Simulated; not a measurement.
# Sb2Tm2, PBE: a self-consistent calculation at fixed positions

Program: an electronic-structure code (development build), plane waves with its own PAW datasets. The cell matches entry 1539392 of the Crystallography Open Database, at 0.981 times its volume per atom.

## Input

Lengths are in Å, energies in eV and positions fractional. Keys for the starting density, mixing and convergence are left out.

```yaml
crystal:
  lattice:
    - [3.03326728, 3.03326728, 6.06653456]
    - [-3.03326728, 3.03326728, 0.0]
    - [3.03326728, 3.03326728, 0.0]
  atoms:
    - { symbol: Sb, position: [0.0, 0.0, 0.0] }
    - { symbol: Sb, position: [0.5, 0.5, 0.0] }
    - { symbol: Tm, position: [0.0, 0.5, 0.5], spin: 2.0 }
    - { symbol: Tm, position: [0.5, 0.0, 0.5], spin: -2.0 }
kpoints:
  mp_grid: { grid: [3, 4, 5], shift: [0.5, 0.0, 0.0] }
magnetization:
  spin_polarized: true
scf:
  occupations: { method: fermi_dirac }
hamiltonian:
  pseudopotentials: { kind: paw }
  xc: pbe
basis:
  ecutwfc: 420
```

## Result

- Free energy: -38795.8768 eV per cell, -9698.9692 eV per atom (its zero depends on the PAW datasets)
- Energy extrapolated to zero smearing: -38795.6573 eV per cell
- Valence electrons: 76
- k-points at the start of the run: 24
- Spin: collinear
- Total spin moment of the cell: about 0.0 μB

Electrons near each atom are the smooth valence density's integral over a sphere (radii in Å: Sb 1.40, Tm 1.40). The spheres may overlap, only waves up to 11 Å⁻¹ are summed, and the values aren't ionic charges. The spin moments are the program's own, from other spheres that don't overlap.

| Atom | Electrons | Spin moment, μB |
|---|---|---|
| Sb 1 | 13.30 | 0.00 |
| Sb 2 | 13.30 | 0.00 |
| Tm 3 | 20.83 | 1.47 |
| Tm 4 | 20.83 | -1.47 |

Long-wave Fourier components of the smooth valence density, as its integral over the cell times exp(-iG·r), in electrons:

| h k l | d, Å | Re | Im |
|---|---|---|---|
| 0 0 1 | 3.502 | -13.9 | 0.00 |
| 1 1 0 | 3.502 | -13.9 | 0.00 |
| 1 -1 0 | 3.502 | -13.9 | 0.00 |
| 2 0 1 | 3.502 | -13.9 | 0.00 |
| 1 1 1 | 3.033 | 49.5 | 0.00 |
| 1 -1 1 | 3.033 | 49.5 | 0.00 |
| 2 0 0 | 3.033 | 49.5 | 0.00 |
| 0 2 0 | 2.145 | 37.4 | 0.00 |
| 1 1 -1 | 2.145 | 37.4 | 0.00 |
| 1 -1 -1 | 2.145 | 37.4 | 0.00 |
| 2 0 2 | 2.145 | 37.4 | 0.00 |
| 3 1 1 | 2.145 | 37.4 | 0.00 |
| 3 -1 1 | 2.145 | 37.4 | 0.00 |
| 0 2 1 | 1.829 | -10.8 | 0.00 |

This state isn't known to be the ground state. An open f shell has many self-consistent states, and a run often ends in a higher one.
